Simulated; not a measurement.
# Ca2Tb2F12, PBE: a self-consistent calculation at fixed positions

Program: an electronic-structure code (development build), plane waves with its own PAW datasets. The cell is disordered. It was generated, and needn't be a real material.

## Input

Lengths are in Å, energies in eV and positions fractional. Keys for the starting density, mixing and convergence are left out.

```yaml
crystal:
  lattice:
    - [6.536135, -0.088942, -1.036949]
    - [0.064377, 5.406475, 0.535392]
    - [0.618588, -0.682483, 6.307767]
  atoms:
    - { symbol: Ca, position: [0.672313, 0.29312, 0.080764] }
    - { symbol: Ca, position: [0.172391, 0.365397, 0.10231] }
    - { symbol: Tb, position: [0.381275, 0.363925, 0.613447] }
    - { symbol: Tb, position: [0.922223, 0.930593, 0.463724] }
    - { symbol: F, position: [0.236845, 0.736504, 0.86602] }
    - { symbol: F, position: [0.515674, 0.897243, 0.624044] }
    - { symbol: F, position: [0.528117, 0.017494, 0.362817] }
    - { symbol: F, position: [0.249976, 0.911556, 0.190075] }
    - { symbol: F, position: [0.694491, 0.696853, 0.740988] }
    - { symbol: F, position: [0.021194, 0.797269, 0.069563] }
    - { symbol: F, position: [0.391466, 0.977474, 0.971742] }
    - { symbol: F, position: [0.940019, 0.273903, 0.772488] }
    - { symbol: F, position: [0.035878, 0.572759, 0.734] }
    - { symbol: F, position: [0.757338, 0.381842, 0.472988] }
    - { symbol: F, position: [0.314307, 0.810264, 0.445635] }
    - { symbol: F, position: [0.538272, 0.696201, 0.341508] }
kpoints:
  mp_grid: { grid: [3, 4, 3], shift: [0.5, 0.0, 0.0] }
magnetization:
  spin_polarized: false
scf:
  occupations: { method: cold, width: 0.0299 }
  lower_state_search: "off"
hamiltonian:
  pseudopotentials: { kind: paw }
  xc: pbe
basis:
  ecutwfc: 420
```

## Result

- Free energy: -33195.6247 eV per cell, -2074.7265 eV per atom (its zero depends on the PAW datasets)
- Energy extrapolated to zero smearing: -33195.6240 eV per cell
- Valence electrons: 142
- k-points at the start of the run: 19
- Spin: not polarised

Electrons near each atom are the smooth valence density's integral over a sphere (radii in Å: Ca 1.40, Tb 1.40, F 0.96). The spheres may overlap, only waves up to 11 Å⁻¹ are summed, and the values aren't ionic charges.

| Atom | Electrons |
|---|---|
| Ca 1 | 8.30 |
| Ca 2 | 8.33 |
| Tb 3 | 16.65 |
| Tb 4 | 16.59 |
| F 5 | 6.60 |
| F 6 | 6.62 |
| F 7 | 6.70 |
| F 8 | 6.65 |
| F 9 | 6.60 |
| F 10 | 6.65 |
| F 11 | 6.62 |
| F 12 | 6.66 |
| F 13 | 6.62 |
| F 14 | 6.64 |
| F 15 | 6.67 |
| F 16 | 6.68 |

Long-wave Fourier components of the smooth valence density, as its integral over the cell times exp(-iG·r), in electrons:

| h k l | d, Å | Re | Im |
|---|---|---|---|
| 1 0 0 | 6.606 | -7.21 | -10.4 |
| 0 0 1 | 6.364 | -20.7 | 5.75 |
| 0 1 0 | 5.432 | 8.12 | 12.2 |
| 1 0 -1 | 4.722 | 10.3 | -15.3 |
| 1 0 1 | 4.456 | 11.2 | -9.85 |
| 1 -1 0 | 4.233 | -8.88 | -4.20 |
| 1 1 0 | 4.160 | 5.37 | 2.65 |
| 0 1 -1 | 4.150 | -8.02 | 14.0 |
| 0 1 1 | 4.114 | -1.52 | -22.1 |
| 1 -1 -1 | 3.574 | -12.0 | -11.8 |
| 1 1 -1 | 3.553 | 1.09 | 4.79 |
| 1 -1 1 | 3.476 | -25.7 | -7.28 |
| 1 1 1 | 3.415 | -8.36 | -17.3 |
| 2 0 0 | 3.303 | 7.95 | 12.6 |

This state isn't known to be the ground state.
